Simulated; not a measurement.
# Cd2CaAs2, r2SCAN: a self-consistent calculation at fixed positions

Program: an electronic-structure code (development build), plane waves with its own PAW datasets. The cell is a known structure type with other elements put in, at an estimated volume. It was generated, and needn't be a real material.

## Input

Lengths are in Å, energies in eV and positions fractional. Keys for the starting density, mixing and convergence are left out.

```yaml
crystal:
  lattice:
    - [2.192941, 3.798284, 0.0]
    - [-2.192941, 3.798284, 0.0]
    - [0.0, 0.0, 7.209992]
  atoms:
    - { symbol: Cd, position: [0.3333, 0.3334, 0.6369] }
    - { symbol: Cd, position: [0.6667, 0.6666, 0.3631] }
    - { symbol: Ca, position: [0.0, 0.0, 0.0] }
    - { symbol: As, position: [0.3333, 0.3334, 0.2405] }
    - { symbol: As, position: [0.6667, 0.6666, 0.7595] }
kpoints:
  mp_grid: { grid: [5, 5, 3], shift: [0.0, 0.0, 0.0] }
magnetization:
  spin_polarized: false
scf:
  occupations: { method: cold, width: 0.1897 }
  lower_state_search: "off"
hamiltonian:
  pseudopotentials: { kind: paw }
  xc: r2scan
basis:
  ecutwfc: 500
```

## Result

- Free energy: -28090.8846 eV per cell, -5618.1769 eV per atom (its zero depends on the PAW datasets)
- Energy extrapolated to zero smearing: -28090.8846 eV per cell
- Valence electrons: 80
- k-points at the start of the run: 24
- Spin: not polarised

Electrons near each atom are the smooth valence density's integral over a sphere (radii in Å: Cd 1.40, Ca 1.40, As 1.40). The spheres may overlap, only waves up to 11 Å⁻¹ are summed, and the values aren't ionic charges.

| Atom | Electrons |
|---|---|
| Cd 1 | 18.76 |
| Cd 2 | 18.76 |
| Ca 3 | 8.39 |
| As 4 | 14.21 |
| As 5 | 14.21 |

Long-wave Fourier components of the smooth valence density, as its integral over the cell times exp(-iG·r), in electrons:

| h k l | d, Å | Re | Im |
|---|---|---|---|
| 0 0 1 | 7.210 | -13.7 | 0.00 |
| 0 1 0 | 3.798 | -20.4 | 0.00 |
| 1 0 0 | 3.798 | -20.4 | 0.00 |
| 1 1 0 | 3.798 | -20.4 | 0.00 |
| 0 0 2 | 3.605 | -20.5 | 0.00 |
| 0 1 1 | 3.361 | 15.0 | 0.00 |
| 0 1 -1 | 3.361 | 14.7 | 0.00 |
| 1 0 1 | 3.361 | 14.9 | 0.00 |
| 1 0 -1 | 3.361 | 14.7 | 0.00 |
| 1 1 1 | 3.361 | 14.7 | 0.00 |
| 1 1 -1 | 3.361 | 14.9 | 0.00 |
| 0 1 2 | 2.615 | -6.90 | 0.00 |
| 0 1 -2 | 2.615 | 38.5 | 0.00 |
| 1 0 2 | 2.615 | -6.92 | 0.00 |

This state isn't known to be the ground state.
